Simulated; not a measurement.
# Sb2Tm2, r2SCAN +U: a self-consistent calculation at fixed positions

Program: an electronic-structure code (development build), plane waves with its own PAW datasets. The cell matches entry 1539392 of the Crystallography Open Database, at 1.045 times its volume per atom.

## Input

Lengths are in Å, energies in eV and positions fractional. Keys for the starting density, mixing and convergence are left out.

```yaml
crystal:
  lattice:
    - [0.0, 3.09760523, 3.09760523]
    - [6.19521047, 0.0, 6.19521047]
    - [3.09760523, 3.09760523, 0.0]
  atoms:
    - { symbol: Sb, position: [0.0, 0.0, 0.0] }
    - { symbol: Sb, position: [0.0, 0.5, 0.0] }
    - { symbol: Tm, position: [0.5, 0.25, 0.5], spin: 2.0 }
    - { symbol: Tm, position: [0.5, 0.75, 0.5], spin: -2.0 }
kpoints:
  mp_grid: { grid: [5, 3, 5], shift: [0.5, 0.5, 0.5] }
magnetization:
  spin_polarized: true
scf:
  occupations: { method: methfessel_paxton, width: 0.0179 }
hamiltonian:
  pseudopotentials: { kind: paw }
  xc: r2scan
  hubbard:
    projectors: all-electron-ortho-atomic
    sites: [{ species: Tm, l: f, u_eff: 7.44 }]
basis:
  ecutwfc: 500
```

## Result

- Free energy: -38847.9383 eV per cell, -9711.9846 eV per atom (its zero depends on the PAW datasets)
- Energy extrapolated to zero smearing: -38847.9383 eV per cell
- Valence electrons: 76
- k-points at the start of the run: 38 (the crystal's symmetry wasn't imposed)
- Spin: collinear
- Total spin moment of the cell: about 0.0 μB

Electrons near each atom are the smooth valence density's integral over a sphere (radii in Å: Sb 1.40, Tm 1.40). The spheres may overlap, only waves up to 11 Å⁻¹ are summed, and the values aren't ionic charges. The spin moments are the program's own, from other spheres that don't overlap.

| Atom | Electrons | Spin moment, μB |
|---|---|---|
| Sb 1 | 13.36 | 0.00 |
| Sb 2 | 13.36 | 0.00 |
| Tm 3 | 20.61 | 2.04 |
| Tm 4 | 20.61 | -2.04 |

Long-wave Fourier components of the smooth valence density, as its integral over the cell times exp(-iG·r), in electrons:

| h k l | d, Å | Re | Im |
|---|---|---|---|
| 0 2 0 | 3.577 | -13.5 | 0.00 |
| 1 2 1 | 3.577 | -13.5 | 0.00 |
| 0 0 1 | 3.577 | -13.5 | 0.00 |
| 1 0 0 | 3.577 | -13.5 | 0.00 |
| 0 2 1 | 3.098 | 49.9 | 0.00 |
| 1 2 0 | 3.098 | 49.9 | 0.00 |
| 1 0 1 | 3.098 | 49.9 | 0.00 |
| 1 4 1 | 2.190 | 37.8 | 0.00 |
| 0 2 -1 | 2.190 | 37.8 | 0.00 |
| 1 -2 0 | 2.190 | 37.8 | 0.00 |
| 1 0 -1 | 2.190 | 37.8 | 0.00 |
| 1 2 2 | 2.190 | 37.8 | 0.00 |
| 2 2 1 | 2.190 | 37.8 | 0.00 |
| 0 4 1 | 1.868 | -10.8 | 0.00 |

This state isn't known to be the ground state. An open f shell has many self-consistent states, and a run often ends in a higher one.
